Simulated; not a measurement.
# O6TaYBa2, PBE: a self-consistent calculation at fixed positions

Program: an electronic-structure code (development build), plane waves with its own PAW datasets. The cell is strained, with displaced atoms. It was generated, and needn't be a real material.

## Input

Lengths are in Å, energies in eV and positions fractional. Keys for the starting density, mixing and convergence are left out.

```yaml
crystal:
  lattice:
    - [0.158248, 5.847899, 0.158979]
    - [5.824514, 0.158248, 0.161652]
    - [2.876738, 2.890326, -4.104965]
  atoms:
    - { symbol: O, position: [0.287561, 0.25103, 0.978639] }
    - { symbol: O, position: [0.243021, 0.722602, 0.000384] }
    - { symbol: O, position: [0.724021, 0.759701, 0.002917] }
    - { symbol: O, position: [0.748916, 0.268442, 0.005077] }
    - { symbol: Ta, position: [0.497372, 0.4912, 0.004174] }
    - { symbol: O, position: [0.261884, 0.274347, 0.467825] }
    - { symbol: O, position: [0.73379, 0.728076, 0.546229] }
    - { symbol: "Y", position: [0.994817, 0.000165, 0.004108] }
    - { symbol: Ba, position: [0.748453, 0.238116, 0.51459] }
    - { symbol: Ba, position: [0.246109, 0.757313, 0.494135] }
kpoints:
  mp_grid: { grid: [4, 4, 4], shift: [0.0, 0.5, 0.0] }
magnetization:
  spin_polarized: false
scf:
  occupations: { method: methfessel_paxton, width: 0.018 }
  lower_state_search: "off"
hamiltonian:
  pseudopotentials: { kind: paw }
  xc: pbe
basis:
  ecutwfc: 420
```

## Result

- Free energy: -29100.6595 eV per cell, -2910.0660 eV per atom (its zero depends on the PAW datasets)
- Energy extrapolated to zero smearing: -29100.6595 eV per cell
- Valence electrons: 80
- k-points at the start of the run: 32
- Spin: not polarised

Electrons near each atom are the smooth valence density's integral over a sphere (radii in Å: O 0.95, Ta 1.40, Y 1.40, Ba 1.40). The spheres may overlap, only waves up to 11 Å⁻¹ are summed, and the values aren't ionic charges.

| Atom | Electrons |
|---|---|
| O 1 | 5.74 |
| O 2 | 5.79 |
| O 3 | 5.72 |
| O 4 | 5.83 |
| Ta 5 | 12.04 |
| O 6 | 5.74 |
| O 7 | 5.74 |
| Y 8 | 9.38 |
| Ba 9 | 7.40 |
| Ba 10 | 7.39 |

Long-wave Fourier components of the smooth valence density, as the integral over the cell of the density times exp(-iG·r), in electrons:

| h k l | d, Å | Re | Im |
|---|---|---|---|
| 1 0 0 | 4.933 | -4.49 | 0.18 |
| 0 1 0 | 4.922 | -3.71 | -0.52 |
| 1 0 1 | 4.702 | -5.14 | 0.17 |
| 0 1 1 | 4.687 | -3.19 | -0.37 |
| 0 0 1 | 4.256 | 15.8 | 0.79 |
| 1 1 1 | 4.230 | 15.3 | 0.51 |
| 1 -1 0 | 4.015 | 15.1 | 0.10 |
| 1 1 0 | 3.120 | 10.5 | 1.98 |
| 1 -1 1 | 2.922 | 9.24 | 0.35 |
| 1 -1 -1 | 2.919 | 8.77 | -0.80 |
| 2 0 1 | 2.918 | 9.37 | -0.03 |
| 0 2 1 | 2.906 | 9.28 | -0.38 |
| 1 1 2 | 2.893 | 8.97 | 0.34 |
| 1 0 -1 | 2.605 | -0.11 | 0.41 |

This state isn't known to be the ground state.
